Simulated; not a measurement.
# Se4As4I4, PBEsol: a self-consistent calculation at fixed positions

Program: an electronic-structure code (development build), plane waves with its own PAW datasets. The cell is a crystal's, with a point defect. It was generated, and needn't be a real material.

## Input

Lengths are in Å, energies in eV and positions fractional. Keys for the starting density, mixing and convergence are left out.

```yaml
crystal:
  lattice:
    - [8.577652, -0.085617, 0.072223]
    - [-0.040576, 4.039156, -0.139602]
    - [-0.560544, -0.318626, 9.922767]
  atoms:
    - { symbol: Se, position: [0.088772, 0.015116, 0.17187] }
    - { symbol: Se, position: [0.403354, 0.523808, 0.326271] }
    - { symbol: Se, position: [0.920343, 0.956197, 0.811309] }
    - { symbol: As, position: [0.599179, 0.470358, 0.673308] }
    - { symbol: I, position: [0.270697, 0.469533, 0.913862] }
    - { symbol: I, position: [0.2229, 0.94239, 0.592474] }
    - { symbol: I, position: [0.738419, 0.520648, 0.064905] }
    - { symbol: I, position: [0.7883, 0.006547, 0.435675] }
    - { symbol: Se, position: [0.357945, 0.120638, 0.140032] }
    - { symbol: As, position: [0.131635, 0.646564, 0.357393] }
    - { symbol: As, position: [0.654125, 0.872199, 0.865988] }
    - { symbol: As, position: [0.86937, 0.326471, 0.64232] }
kpoints:
  mp_grid: { grid: [2, 5, 2], shift: [0.0, 0.5, 0.0] }
magnetization:
  spin_polarized: false
scf:
  occupations: { method: fermi_dirac }
  lower_state_search: "off"
hamiltonian:
  pseudopotentials: { kind: paw }
  xc: pbesol
basis:
  ecutwfc: 420
```

## Result

- Free energy: -70676.9179 eV per cell, -5889.7432 eV per atom (its zero depends on the PAW datasets)
- Energy extrapolated to zero smearing: -70676.8519 eV per cell
- Valence electrons: 192
- k-points at the start of the run: 12
- Spin: not polarised

Electrons near each atom are the smooth valence density's integral over a sphere (radii in Å: Se 1.40, As 1.40, I 1.40). The spheres may overlap, only waves up to 11 Å⁻¹ are summed, and the values aren't ionic charges.

| Atom | Electrons |
|---|---|
| Se 1 | 14.91 |
| Se 2 | 14.93 |
| Se 3 | 15.05 |
| As 4 | 13.92 |
| I 5 | 15.01 |
| I 6 | 15.04 |
| I 7 | 15.09 |
| I 8 | 15.14 |
| Se 9 | 14.89 |
| As 10 | 13.90 |
| As 11 | 14.00 |
| As 12 | 14.17 |

Long-wave Fourier components of the smooth valence density, as the integral over the cell of the density times exp(-iG·r), in electrons:

| h k l | d, Å | Re | Im |
|---|---|---|---|
| 0 0 1 | 9.910 | 0.98 | 3.18 |
| 1 0 0 | 8.566 | 7.13 | -1.38 |
| 1 0 -1 | 6.644 | 23.5 | -3.17 |
| 1 0 1 | 6.329 | -41.6 | 1.89 |
| 0 0 2 | 4.955 | -10.9 | -2.44 |
| 1 0 -2 | 4.383 | -1.51 | 8.14 |
| 2 0 0 | 4.283 | -36.3 | 4.52 |
| 1 0 2 | 4.201 | -2.99 | 5.34 |
| 0 1 0 | 4.032 | 4.87 | 3.72 |
| 2 0 -1 | 4.004 | -5.69 | 1.51 |
| 2 0 1 | 3.863 | -1.53 | -5.21 |
| 0 1 -1 | 3.825 | -2.96 | -3.44 |
| 1 -1 0 | 3.682 | 26.6 | -1.95 |
| 0 1 1 | 3.650 | -0.61 | -0.51 |

This state isn't known to be the ground state.
